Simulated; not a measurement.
# Rb2I6Pt, a composed functional: a self-consistent calculation at fixed positions

Program: an electronic-structure code (development build), plane waves with its own PAW datasets. The cell is strained, with displaced atoms. It was generated, and needn't be a real material.

## Input

Lengths are in Å, energies in eV and positions fractional. Keys for the starting density, mixing and convergence are left out.

```yaml
crystal:
  lattice:
    - [0.048857, 5.620939, 5.6585]
    - [5.649057, 0.036908, 5.670449]
    - [5.648587, 5.632418, 0.037378]
  atoms:
    - { symbol: Rb, position: [0.278259, 0.243286, 0.238723] }
    - { symbol: Rb, position: [0.777921, 0.769722, 0.718707] }
    - { symbol: I, position: [0.231537, 0.233625, 0.791612] }
    - { symbol: I, position: [0.76736, 0.748151, 0.229474] }
    - { symbol: I, position: [0.778828, 0.21448, 0.241642] }
    - { symbol: I, position: [0.235557, 0.765507, 0.788812] }
    - { symbol: I, position: [0.22201, 0.771003, 0.248157] }
    - { symbol: I, position: [0.716458, 0.249642, 0.785079] }
    - { symbol: Pt, position: [0.983053, 0.00491, 0.036726] }
kpoints:
  mp_grid: { grid: [3, 3, 3], shift: [0.0, 0.0, 0.0] }
magnetization:
  spin_polarized: false
scf:
  occupations: { method: fermi_dirac }
  lower_state_search: "off"
hamiltonian:
  pseudopotentials: { kind: paw }
  xc: { exchange: pbe, correlation: pbe }
basis:
  ecutwfc: 420
```

## Result

- Free energy: -64140.9302 eV per cell, -7126.7700 eV per atom (its zero depends on the PAW datasets)
- Energy extrapolated to zero smearing: -64140.9178 eV per cell
- Valence electrons: 138
- k-points at the start of the run: 14
- Spin: not polarised

Electrons near each atom are the smooth valence density's integral over a sphere (radii in Å: Rb 1.40, I 1.40, Pt 1.40). The spheres may overlap, only waves up to 11 Å⁻¹ are summed, and the values aren't ionic charges.

| Atom | Electrons |
|---|---|
| Rb 1 | 7.45 |
| Rb 2 | 7.44 |
| I 3 | 15.10 |
| I 4 | 15.09 |
| I 5 | 15.33 |
| I 6 | 15.11 |
| I 7 | 15.15 |
| I 8 | 15.07 |
| Pt 9 | 17.20 |

Long-wave Fourier components of the smooth valence density, as the integral over the cell of the density times exp(-iG·r), in electrons:

| h k l | d, Å | Re | Im |
|---|---|---|---|
| 1 1 1 | 6.544 | 20.5 | -2.71 |
| 0 1 0 | 6.487 | 25.3 | -0.29 |
| 0 0 1 | 6.486 | 28.3 | -4.85 |
| 1 0 0 | 6.468 | 22.7 | 1.44 |
| 1 1 0 | 5.646 | 30.7 | 6.59 |
| 0 1 1 | 5.624 | 30.4 | -9.45 |
| 1 0 1 | 5.608 | 30.0 | -9.71 |
| 1 2 1 | 4.002 | 0.29 | -5.79 |
| 1 1 2 | 3.988 | -0.46 | -0.10 |
| 2 1 1 | 3.988 | -0.62 | -11.9 |
| 0 1 -1 | 3.970 | -0.19 | 0.67 |
| 1 0 -1 | 3.967 | -1.06 | 5.30 |
| 1 -1 0 | 3.954 | 0.96 | -4.75 |
| 2 2 1 | 3.416 | 13.5 | -1.85 |

This state isn't known to be the ground state.
